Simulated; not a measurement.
# Zn4Ag2Au2, a composed functional: a self-consistent calculation at fixed positions

Program: an electronic-structure code (development build), plane waves with its own PAW datasets. The cell is strained, with displaced atoms. It was generated, and needn't be a real material.

## Input

Lengths are in Å, energies in eV and positions fractional. Keys for the starting density, mixing and convergence are left out.

```yaml
crystal:
  lattice:
    - [-3.132427, 6.218093, 3.133077]
    - [3.096851, 0.008947, 3.079609]
    - [3.10808, 3.098014, -0.002282]
  atoms:
    - { symbol: Zn, position: [0.107549, 0.375026, 0.262193] }
    - { symbol: Zn, position: [0.601297, 0.826747, 0.271] }
    - { symbol: Zn, position: [0.351951, 0.104968, 0.746061] }
    - { symbol: Zn, position: [0.885477, 0.66511, 0.696083] }
    - { symbol: Ag, position: [0.992113, 0.983612, 0.048488] }
    - { symbol: Ag, position: [0.511193, 0.493097, 0.986671] }
    - { symbol: Au, position: [0.257736, 0.735011, 0.45804] }
    - { symbol: Au, position: [0.733847, 0.27057, 0.500415] }
kpoints:
  mp_grid: { grid: [2, 3, 3], shift: [0, 0, 0] }
magnetization:
  spin_polarized: false
scf:
  occupations: { method: fermi_dirac, width: 0.0404 }
hamiltonian:
  pseudopotentials: { kind: paw }
  xc: { preset: r2scan0, exx: 0.281 }
basis:
  ecutwfc: 500
```

## Result

The hybrid ran on the mesh above. Its free energy and density were then corrected to a 3×5×5 mesh, by adding the change that an r2SCAN run showed between the two meshes.

- Free energy: -54823.6865 eV per cell, -6852.9608 eV per atom (its zero depends on the PAW datasets)
- Valence electrons: 124
- k-points at the start of the run: 10
- Spin: not polarised

Electrons near each atom are the smooth valence density's integral over a sphere (radii in Å: Zn 1.40, Ag 1.40, Au 1.40). The spheres may overlap, only waves up to 11 Å⁻¹ are summed, and the values aren't ionic charges.

| Atom | Electrons |
|---|---|
| Zn 1 | 11.41 |
| Zn 2 | 11.57 |
| Zn 3 | 11.45 |
| Zn 4 | 11.47 |
| Ag 5 | 18.33 |
| Ag 6 | 18.24 |
| Au 7 | 18.12 |
| Au 8 | 17.98 |

Long-wave Fourier components of the smooth valence density, as its integral over the cell times exp(-iG·r), in electrons:

| h k l | d, Å | Re | Im |
|---|---|---|---|
| 1 0 0 | 7.210 | -1.14 | 0.10 |
| 0 1 1 | 3.740 | 7.58 | -1.89 |
| 1 0 1 | 3.733 | -2.47 | -5.04 |
| 0 1 0 | 3.717 | -2.78 | 4.92 |
| 2 0 0 | 3.605 | 4.81 | -1.84 |
| 0 0 1 | 3.581 | -4.09 | -6.98 |
| 1 1 1 | 3.578 | 1.54 | -5.10 |
| 1 -1 0 | 3.564 | 4.08 | -3.53 |
| 1 -1 -1 | 3.111 | 14.0 | -1.36 |
| 2 0 1 | 3.101 | 15.8 | -6.11 |
| 1 1 0 | 3.094 | 17.1 | -2.51 |
| 1 0 -1 | 2.855 | 1.23 | 2.66 |
| 2 1 1 | 2.849 | -1.98 | -5.98 |
| 2 -1 0 | 2.845 | 4.34 | 3.46 |

This state isn't known to be the ground state.
